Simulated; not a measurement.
# SiI4, PBE: a self-consistent calculation at fixed positions

Program: an electronic-structure code (development build), plane waves with its own PAW datasets. The cell is a known structure type with other elements put in, at an estimated volume. It was generated, and needn't be a real material.

## Input

Lengths are in Å, energies in eV and positions fractional. Keys for the starting density, mixing and convergence are left out.

```yaml
crystal:
  lattice:
    - [6.010849, 0.0, 0.0]
    - [0.0, 6.010849, 0.0]
    - [0.0, 0.0, 6.010849]
  atoms:
    - { symbol: Si, position: [0.0, 0.0, 0.0] }
    - { symbol: I, position: [0.25, 0.25, 0.25] }
    - { symbol: I, position: [0.75, 0.75, 0.25] }
    - { symbol: I, position: [0.25, 0.75, 0.75] }
    - { symbol: I, position: [0.75, 0.25, 0.75] }
kpoints:
  mp_grid: { grid: [3, 3, 3], shift: [0.0, 0.0, 0.0] }
magnetization:
  spin_polarized: false
scf:
  occupations: { method: fermi_dirac, width: 0.0372 }
  lower_state_search: "off"
hamiltonian:
  pseudopotentials: { kind: paw }
  xc: pbe
basis:
  ecutwfc: 420
```

## Result

- Free energy: -30688.5714 eV per cell, -6137.7143 eV per atom (its zero depends on the PAW datasets)
- Energy extrapolated to zero smearing: -30688.5714 eV per cell
- Valence electrons: 72
- k-points at the start of the run: 4
- Spin: not polarised

Electrons near each atom are the smooth valence density's integral over a sphere (radii in Å: Si 1.40, I 1.40). The spheres may overlap, only waves up to 11 Å⁻¹ are summed, and the values aren't ionic charges.

| Atom | Electrons |
|---|---|
| Si 1 | 3.03 |
| I 2 | 15.04 |
| I 3 | 15.04 |
| I 4 | 15.04 |
| I 5 | 15.04 |

Long-wave Fourier components of the smooth valence density, as the integral over the cell of the density times exp(-iG·r), in electrons:

| h k l | d, Å | Re | Im |
|---|---|---|---|
| 0 0 1 | 6.011 | 2.83 | 0.00 |
| 0 1 0 | 6.011 | 2.83 | 0.00 |
| 1 0 0 | 6.011 | 2.83 | 0.00 |
| 0 1 1 | 4.250 | 1.65 | 0.00 |
| 0 1 -1 | 4.250 | 1.65 | 0.00 |
| 1 0 1 | 4.250 | 1.65 | 0.00 |
| 1 0 -1 | 4.250 | 1.65 | 0.00 |
| 1 1 0 | 4.250 | 1.65 | 0.00 |
| 1 -1 0 | 4.250 | 1.65 | 0.00 |
| 1 1 1 | 3.470 | 1.41 | 45.3 |
| 1 1 -1 | 3.470 | 1.41 | -45.3 |
| 1 -1 1 | 3.470 | 1.41 | -45.3 |
| 1 -1 -1 | 3.470 | 1.41 | 45.3 |
| 0 0 2 | 3.005 | -39.5 | 0.00 |

This state isn't known to be the ground state.
